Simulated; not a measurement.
# Ni2Na4O4, PBE: a self-consistent calculation at fixed positions

Program: an electronic-structure code (development build), plane waves with its own PAW datasets. The cell is strained, with displaced atoms. It was generated, and needn't be a real material.

## Input

Lengths are in Å, energies in eV and positions fractional. Keys for the starting density, mixing and convergence are left out.

```yaml
crystal:
  lattice:
    - [2.879643, 0.02709, -0.014547]
    - [1.391117, -5.099941, -0.01889]
    - [0.042712, -0.018972, -8.219531]
  atoms:
    - { symbol: Ni, position: [0.136823, 0.770481, 0.001718], spin: 2.0 }
    - { symbol: Ni, position: [0.868297, 0.259285, 0.500107], spin: 2.0 }
    - { symbol: Na, position: [0.376383, 0.218885, 0.155251], spin: 0.0 }
    - { symbol: Na, position: [0.601804, 0.793148, 0.658887], spin: 0.0 }
    - { symbol: Na, position: [0.165037, 0.690255, 0.329625], spin: 0.0 }
    - { symbol: Na, position: [0.830937, 0.292553, 0.837172], spin: 0.0 }
    - { symbol: O, position: [0.483063, 0.027249, 0.415162], spin: 0.0 }
    - { symbol: O, position: [0.502289, 0.963507, 0.907786], spin: 0.0 }
    - { symbol: O, position: [0.290046, 0.42631, 0.596399], spin: 0.0 }
    - { symbol: O, position: [0.73293, 0.571604, 0.097588], spin: 0.0 }
kpoints:
  mp_grid: { grid: [6, 4, 3], shift: [0.0, 0.0, 0.5] }
magnetization:
  spin_polarized: true
scf:
  occupations: { method: fermi_dirac }
hamiltonian:
  pseudopotentials: { kind: paw }
  xc: pbe
total_charge: -1
basis:
  ecutwfc: 420
```

## Result

- Free energy: -19887.6206 eV per cell, -1988.7621 eV per atom (its zero depends on the PAW datasets)
- Energy extrapolated to zero smearing: -19887.5726 eV per cell
- Valence electrons: 97
- k-points at the start of the run: 38
- Spin: collinear
- Total spin moment of the cell: about 1.0 μB

Electrons near each atom are the smooth valence density's integral over a sphere (radii in Å: Ni 1.38, Na 1.40, O 0.95). The spheres may overlap, only waves up to 11 Å⁻¹ are summed, and the values aren't ionic charges. The spin moments are the program's own, from other spheres that don't overlap.

| Atom | Electrons | Spin moment, μB |
|---|---|---|
| Ni 1 | 18.49 | 0.41 |
| Ni 2 | 18.44 | 0.38 |
| Na 3 | 8.53 | 0.00 |
| Na 4 | 8.54 | 0.00 |
| Na 5 | 8.50 | 0.00 |
| Na 6 | 8.52 | 0.00 |
| O 7 | 5.65 | 0.04 |
| O 8 | 5.73 | 0.04 |
| O 9 | 5.72 | 0.03 |
| O 10 | 5.68 | 0.04 |

Long-wave Fourier components of the smooth valence density, as its integral over the cell times exp(-iG·r), in electrons:

| h k l | d, Å | Re | Im |
|---|---|---|---|
| 0 0 1 | 8.219 | 0.33 | -0.10 |
| 0 1 0 | 5.113 | 0.75 | -0.24 |
| 0 1 1 | 4.351 | 4.62 | 22.7 |
| 0 1 -1 | 4.332 | 0.81 | 19.9 |
| 0 0 2 | 4.110 | 25.6 | -1.55 |
| 0 1 2 | 3.211 | 3.31 | 8.84 |
| 0 1 -2 | 3.196 | 2.82 | -10.3 |
| 1 0 0 | 2.785 | 3.95 | -1.15 |
| 1 1 0 | 2.758 | 7.35 | -2.45 |
| 0 0 3 | 2.740 | -0.60 | 0.05 |
| 1 0 1 | 2.645 | -11.4 | -12.4 |
| 1 0 -1 | 2.631 | 12.5 | -9.75 |
| 1 1 1 | 2.623 | 12.2 | 8.81 |
| 1 1 -1 | 2.606 | -8.57 | 7.53 |

This state isn't known to be the ground state.
